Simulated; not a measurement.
# La2Si2Al, a composed functional: a self-consistent calculation at fixed positions

Program: an electronic-structure code (development build), plane waves with its own PAW datasets. The cell is a known structure type with other elements put in, then strained and with its atoms displaced. It was generated, and needn't be a real material.

## Input

Lengths are in Å, energies in eV and positions fractional. Keys for the starting density, mixing and convergence are left out.

```yaml
crystal:
  lattice:
    - [-0.037725, 0.104969, 4.110749]
    - [4.59411, -2.964034, 1.941425]
    - [4.599477, 2.915937, -2.020778]
  atoms:
    - { symbol: La, position: [0.520815, 0.677469, 0.762754] }
    - { symbol: La, position: [0.464637, 0.311444, 0.288849] }
    - { symbol: Si, position: [0.810721, 0.698027, 0.273706] }
    - { symbol: Si, position: [0.281729, 0.217318, 0.715142] }
    - { symbol: Al, position: [0.939014, 0.095638, 0.969195] }
kpoints:
  mp_grid: { grid: [4, 2, 2], shift: [0, 0, 0] }
magnetization:
  spin_polarized: false
scf:
  occupations: { method: fermi_dirac }
hamiltonian:
  pseudopotentials: { kind: paw }
  xc: { exchange: pbesol, correlation: pbesol, exx: { coeff: 0.321 } }
basis:
  ecutwfc: 420
```

## Result

The hybrid ran on the mesh above. Its free energy and density were then corrected to a 5×4×4 mesh, by adding the change that a PBEsol run showed between the two meshes.

- Free energy: -14182.3179 eV per cell, -2836.4636 eV per atom (its zero depends on the PAW datasets)
- Valence electrons: 33
- k-points at the start of the run: 12
- Spin: not polarised

Electrons near each atom are the smooth valence density's integral over a sphere (radii in Å: La 1.40, Si 1.40, Al 1.40). The spheres may overlap, only waves up to 11 Å⁻¹ are summed, and the values aren't ionic charges.

| Atom | Electrons |
|---|---|
| La 1 | 8.29 |
| La 2 | 8.32 |
| Si 3 | 3.30 |
| Si 4 | 3.54 |
| Al 5 | 2.23 |

Long-wave Fourier components of the smooth valence density, as its integral over the cell times exp(-iG·r), in electrons:

| h k l | d, Å | Re | Im |
|---|---|---|---|
| 0 1 0 | 5.035 | -4.93 | -1.33 |
| 0 0 1 | 4.989 | -0.47 | 0.41 |
| 0 1 1 | 4.596 | -5.99 | 2.36 |
| 1 0 -1 | 3.774 | 0.33 | 2.12 |
| 1 1 0 | 3.725 | 0.04 | 0.03 |
| 1 0 0 | 3.467 | -8.72 | -0.14 |
| 1 1 -1 | 3.308 | -7.67 | -2.58 |
| 0 1 -1 | 2.990 | 5.43 | 0.44 |
| 1 -1 -1 | 2.796 | 5.45 | 1.15 |
| 1 1 1 | 2.741 | 6.93 | -0.65 |
| 0 2 1 | 2.738 | 5.38 | -0.64 |
| 0 1 2 | 2.716 | 3.39 | -1.16 |
| 1 0 -2 | 2.696 | 6.28 | 2.10 |
| 1 2 0 | 2.674 | 5.10 | 0.39 |

This state isn't known to be the ground state.
